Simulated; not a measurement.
# Sb3CuHf2, r2SCAN: a self-consistent calculation at fixed positions

Program: an electronic-structure code (development build), plane waves with its own PAW datasets. The cell is strained, with displaced atoms. It was generated, and needn't be a real material.

## Input

Lengths are in Å, energies in eV and positions fractional. Keys for the starting density, mixing and convergence are left out.

```yaml
crystal:
  lattice:
    - [3.910495, -0.012406, -0.038252]
    - [-0.012406, 3.986779, -0.03501]
    - [-0.083833, -0.076728, 8.438116]
  atoms:
    - { symbol: Sb, position: [0.466058, 0.538536, 0.99445] }
    - { symbol: Cu, position: [0.991407, 0.98215, 0.009999] }
    - { symbol: Hf, position: [0.984226, 0.457407, 0.707343] }
    - { symbol: Hf, position: [0.4989, 0.010459, 0.243586] }
    - { symbol: Sb, position: [0.945282, 0.505158, 0.371221] }
    - { symbol: Sb, position: [0.548619, 0.993621, 0.621663] }
kpoints:
  mp_grid: { grid: [5, 5, 2], shift: [0.5, 0.5, 0.0] }
magnetization:
  spin_polarized: false
scf:
  occupations: { method: fermi_dirac }
  lower_state_search: "off"
hamiltonian:
  pseudopotentials: { kind: paw }
  xc: r2scan
basis:
  ecutwfc: 500
```

## Result

- Free energy: -57596.1209 eV per cell, -9599.3535 eV per atom (its zero depends on the PAW datasets)
- Energy extrapolated to zero smearing: -57596.0660 eV per cell
- Valence electrons: 116
- k-points at the start of the run: 26
- Spin: not polarised

Electrons near each atom are the smooth valence density's integral over a sphere (radii in Å: Sb 1.40, Cu 1.40, Hf 1.40). The spheres may overlap, only waves up to 11 Å⁻¹ are summed, and the values aren't ionic charges.

| Atom | Electrons |
|---|---|
| Sb 1 | 13.29 |
| Cu 2 | 18.56 |
| Hf 3 | 23.99 |
| Hf 4 | 23.95 |
| Sb 5 | 13.31 |
| Sb 6 | 13.37 |

Long-wave Fourier components of the smooth valence density, as its integral over the cell times exp(-iG·r), in electrons:

| h k l | d, Å | Re | Im |
|---|---|---|---|
| 0 0 1 | 8.436 | 7.04 | -1.98 |
| 0 0 2 | 4.218 | -11.1 | -13.6 |
| 0 1 0 | 3.986 | 6.20 | -1.49 |
| 1 0 0 | 3.910 | 5.34 | 7.34 |
| 0 1 -1 | 3.629 | 7.44 | 29.1 |
| 0 1 1 | 3.579 | 14.7 | -19.0 |
| 1 0 -1 | 3.575 | 1.65 | -29.0 |
| 1 0 1 | 3.521 | -1.23 | 16.1 |
| 0 1 -2 | 2.924 | 6.00 | 21.5 |
| 1 0 -2 | 2.896 | 6.68 | -9.20 |
| 0 1 2 | 2.872 | 1.52 | -4.02 |
| 1 0 2 | 2.840 | 8.28 | 4.12 |
| 0 0 3 | 2.812 | 44.2 | 3.99 |
| 1 -1 0 | 2.800 | -26.9 | 4.20 |

This state isn't known to be the ground state.
